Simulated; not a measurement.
# Be3F6, PBE: a self-consistent calculation at fixed positions

Program: an electronic-structure code (development build), plane waves with its own PAW datasets. The cell matches entry 1537223 of the Crystallography Open Database, at 1.008 times its volume per atom.

## Input

Lengths are in Å, energies in eV and positions fractional. Keys for the starting density, mixing and convergence are left out.

```yaml
crystal:
  lattice:
    - [4.700503, 0.0, 0.0]
    - [-2.350251, 4.070758, 0.0]
    - [0.0, 0.0, 5.198828]
  atoms:
    - { symbol: Be, position: [0.47, 0.0, 0.3333] }
    - { symbol: Be, position: [0.0, 0.47, 0.66663] }
    - { symbol: Be, position: [0.53, 0.53, 0.99997] }
    - { symbol: F, position: [0.419, 0.269, 0.213] }
    - { symbol: F, position: [0.731, 0.15, 0.54633] }
    - { symbol: F, position: [0.85, 0.581, 0.87967] }
    - { symbol: F, position: [0.269, 0.419, 0.787] }
    - { symbol: F, position: [0.15, 0.731, 0.45367] }
    - { symbol: F, position: [0.581, 0.85, 0.12033] }
kpoints:
  mp_grid: { grid: [5, 5, 4], shift: [0.0, 0.0, 0.5] }
magnetization:
  spin_polarized: false
scf:
  occupations: { method: fermi_dirac }
  lower_state_search: "off"
hamiltonian:
  pseudopotentials: { kind: paw }
  xc: pbe
basis:
  ecutwfc: 420
```

## Result

- Free energy: -5141.0152 eV per cell, -571.2239 eV per atom (its zero depends on the PAW datasets)
- Energy extrapolated to zero smearing: -5141.0152 eV per cell
- Valence electrons: 48
- k-points at the start of the run: 18
- Spin: not polarised

Electrons near each atom are the smooth valence density's integral over a sphere (radii in Å: Be 1.31, F 0.96). The spheres may overlap, only waves up to 11 Å⁻¹ are summed, and the values aren't ionic charges.

| Atom | Electrons |
|---|---|
| Be 1 | 6.06 |
| Be 2 | 6.06 |
| Be 3 | 6.06 |
| F 4 | 6.84 |
| F 5 | 6.84 |
| F 6 | 6.84 |
| F 7 | 6.84 |
| F 8 | 6.84 |
| F 9 | 6.84 |

Long-wave Fourier components of the smooth valence density, as its integral over the cell times exp(-iG·r), in electrons:

| h k l | d, Å | Re | Im |
|---|---|---|---|
| 0 1 0 | 4.071 | -5.77 | 0.00 |
| 1 0 0 | 4.071 | -5.77 | 0.00 |
| 1 -1 0 | 4.071 | -5.77 | 0.00 |
| 0 1 1 | 3.205 | -4.07 | -7.05 |
| 0 1 -1 | 3.205 | -7.02 | 12.2 |
| 1 0 1 | 3.205 | -7.02 | 12.2 |
| 1 0 -1 | 3.205 | -4.07 | -7.05 |
| 1 -1 1 | 3.205 | 8.14 | 0.00 |
| 1 -1 -1 | 3.205 | 14.0 | 0.00 |
| 1 1 0 | 2.350 | -5.33 | 11.0 |
| 2 -1 0 | 2.350 | -5.33 | -11.0 |
| 1 -2 0 | 2.350 | -5.33 | 11.0 |
| 0 1 2 | 2.191 | 1.46 | -2.53 |
| 0 1 -2 | 2.191 | 9.39 | 16.3 |

This state isn't known to be the ground state.
